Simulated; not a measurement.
# Br4Bi2Cu2S2, PBE: a self-consistent calculation at fixed positions

Program: an electronic-structure code (development build), plane waves with its own PAW datasets. The cell is a known structure type with other elements put in, then strained and with its atoms displaced. It was generated, and needn't be a real material.

## Input

Lengths are in Å, energies in eV and positions fractional. Keys for the starting density, mixing and convergence are left out.

```yaml
crystal:
  lattice:
    - [3.958404, 0.0669, -0.075716]
    - [1.863697, -7.114929, -0.116339]
    - [0.168249, -0.101009, -9.140554]
  atoms:
    - { symbol: Br, position: [0.239688, 0.330981, 0.454625] }
    - { symbol: Br, position: [0.643353, 0.722118, 0.928193] }
    - { symbol: Br, position: [0.699876, 0.674032, 0.57918] }
    - { symbol: Br, position: [0.352525, 0.354637, 0.041589] }
    - { symbol: Bi, position: [0.290935, 0.436315, 0.767873] }
    - { symbol: Bi, position: [0.695028, 0.600352, 0.256127] }
    - { symbol: Cu, position: [0.063515, 0.973894, 0.500225] }
    - { symbol: Cu, position: [0.929151, 0.003007, 0.967123] }
    - { symbol: S, position: [0.829971, 0.156285, 0.742882] }
    - { symbol: S, position: [0.102051, 0.827192, 0.242865] }
kpoints:
  mp_grid: { grid: [5, 3, 2], shift: [0.5, 0.5, 0.0] }
magnetization:
  spin_polarized: false
scf:
  occupations: { method: fermi_dirac }
  lower_state_search: "off"
hamiltonian:
  pseudopotentials: { kind: paw }
  xc: pbe
basis:
  ecutwfc: 420
```

## Result

- Free energy: -50982.3187 eV per cell, -5098.2319 eV per atom (its zero depends on the PAW datasets)
- Energy extrapolated to zero smearing: -50982.3155 eV per cell
- Valence electrons: 108
- k-points at the start of the run: 16
- Spin: not polarised

Electrons near each atom are the smooth valence density's integral over a sphere (radii in Å: Br 1.40, Bi 1.40, Cu 1.40, S 1.32). The spheres may overlap, only waves up to 11 Å⁻¹ are summed, and the values aren't ionic charges.

| Atom | Electrons |
|---|---|
| Br 1 | 6.06 |
| Br 2 | 6.09 |
| Br 3 | 6.06 |
| Br 4 | 6.15 |
| Bi 5 | 12.66 |
| Bi 6 | 12.64 |
| Cu 7 | 17.98 |
| Cu 8 | 18.16 |
| S 9 | 5.26 |
| S 10 | 5.31 |

Long-wave Fourier components of the smooth valence density, as its integral over the cell times exp(-iG·r), in electrons:

| h k l | d, Å | Re | Im |
|---|---|---|---|
| 0 0 1 | 9.134 | 0.76 | 6.13 |
| 0 1 0 | 7.144 | 8.21 | 6.63 |
| 0 1 1 | 5.691 | 12.5 | 0.20 |
| 0 1 -1 | 5.566 | -13.1 | -5.32 |
| 0 0 2 | 4.567 | 16.0 | 9.17 |
| 0 1 2 | 3.889 | 38.7 | 3.46 |
| 1 0 0 | 3.845 | 22.1 | 1.14 |
| 0 1 -2 | 3.808 | 36.9 | -5.87 |
| 1 1 0 | 3.779 | 22.5 | 4.79 |
| 1 0 1 | 3.583 | 2.11 | 12.9 |
| 0 2 0 | 3.572 | 27.6 | 4.37 |
| 1 1 1 | 3.545 | -13.0 | 16.4 |
| 1 0 -1 | 3.505 | -10.3 | 9.67 |
| 1 1 -1 | 3.441 | 14.7 | 9.49 |

This state isn't known to be the ground state.
